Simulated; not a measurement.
# FZn4P3, r2SCAN: a self-consistent calculation at fixed positions

Program: an electronic-structure code (development build), plane waves with its own PAW datasets. The cell is a known structure type with other elements put in, at an estimated volume. It was generated, and needn't be a real material.

## Input

Lengths are in Å, energies in eV and positions fractional. Keys for the starting density, mixing and convergence are left out.

```yaml
crystal:
  lattice:
    - [3.800762, 0.0, 0.0]
    - [0.0, 3.800762, 0.0]
    - [0.0, 0.0, 9.427703]
  atoms:
    - { symbol: F, position: [0.0, 0.0, 0.5] }
    - { symbol: Zn, position: [0.0, 0.5, 0.15773] }
    - { symbol: Zn, position: [0.5, 0.0, 0.15773] }
    - { symbol: Zn, position: [0.0, 0.5, 0.84227] }
    - { symbol: Zn, position: [0.5, 0.0, 0.84227] }
    - { symbol: P, position: [0.5, 0.5, 0.28642] }
    - { symbol: P, position: [0.5, 0.5, 0.71358] }
    - { symbol: P, position: [0.0, 0.0, 0.0] }
kpoints:
  mp_grid: { grid: [5, 5, 2], shift: [0.5, 0.5, 0.5] }
magnetization:
  spin_polarized: false
scf:
  occupations: { method: methfessel_paxton, width: 0.2385 }
  lower_state_search: "off"
hamiltonian:
  pseudopotentials: { kind: paw }
  xc: r2scan
basis:
  ecutwfc: 500
```

## Result

- Free energy: -16386.5972 eV per cell, -2048.3247 eV per atom (its zero depends on the PAW datasets)
- Energy extrapolated to zero smearing: -16386.5946 eV per cell
- Valence electrons: 70
- k-points at the start of the run: 6
- Spin: not polarised

Electrons near each atom are the smooth valence density's integral over a sphere (radii in Å: F 0.96, Zn 1.40, P 1.39). The spheres may overlap, only waves up to 11 Å⁻¹ are summed, and the values aren't ionic charges.

| Atom | Electrons |
|---|---|
| F 1 | 6.53 |
| Zn 2 | 11.84 |
| Zn 3 | 11.84 |
| Zn 4 | 11.84 |
| Zn 5 | 11.84 |
| P 6 | 4.62 |
| P 7 | 4.62 |
| P 8 | 4.96 |

Long-wave Fourier components of the smooth valence density, as its integral over the cell times exp(-iG·r), in electrons:

| h k l | d, Å | Re | Im |
|---|---|---|---|
| 0 0 1 | 9.428 | 20.5 | 0.00 |
| 0 0 2 | 4.714 | -12.2 | 0.00 |
| 0 1 0 | 3.801 | 3.53 | 0.00 |
| 1 0 0 | 3.801 | 3.53 | 0.00 |
| 0 1 1 | 3.525 | -2.65 | 0.00 |
| 0 1 -1 | 3.525 | -2.65 | 0.00 |
| 1 0 1 | 3.525 | -2.65 | 0.00 |
| 1 0 -1 | 3.525 | -2.65 | 0.00 |
| 0 0 3 | 3.143 | -35.6 | 0.00 |
| 0 1 2 | 2.959 | 10.4 | 0.00 |
| 0 1 -2 | 2.959 | 10.4 | 0.00 |
| 1 0 2 | 2.959 | 10.4 | 0.00 |
| 1 0 -2 | 2.959 | 10.4 | 0.00 |
| 1 1 0 | 2.688 | -22.5 | 0.00 |

This state isn't known to be the ground state.
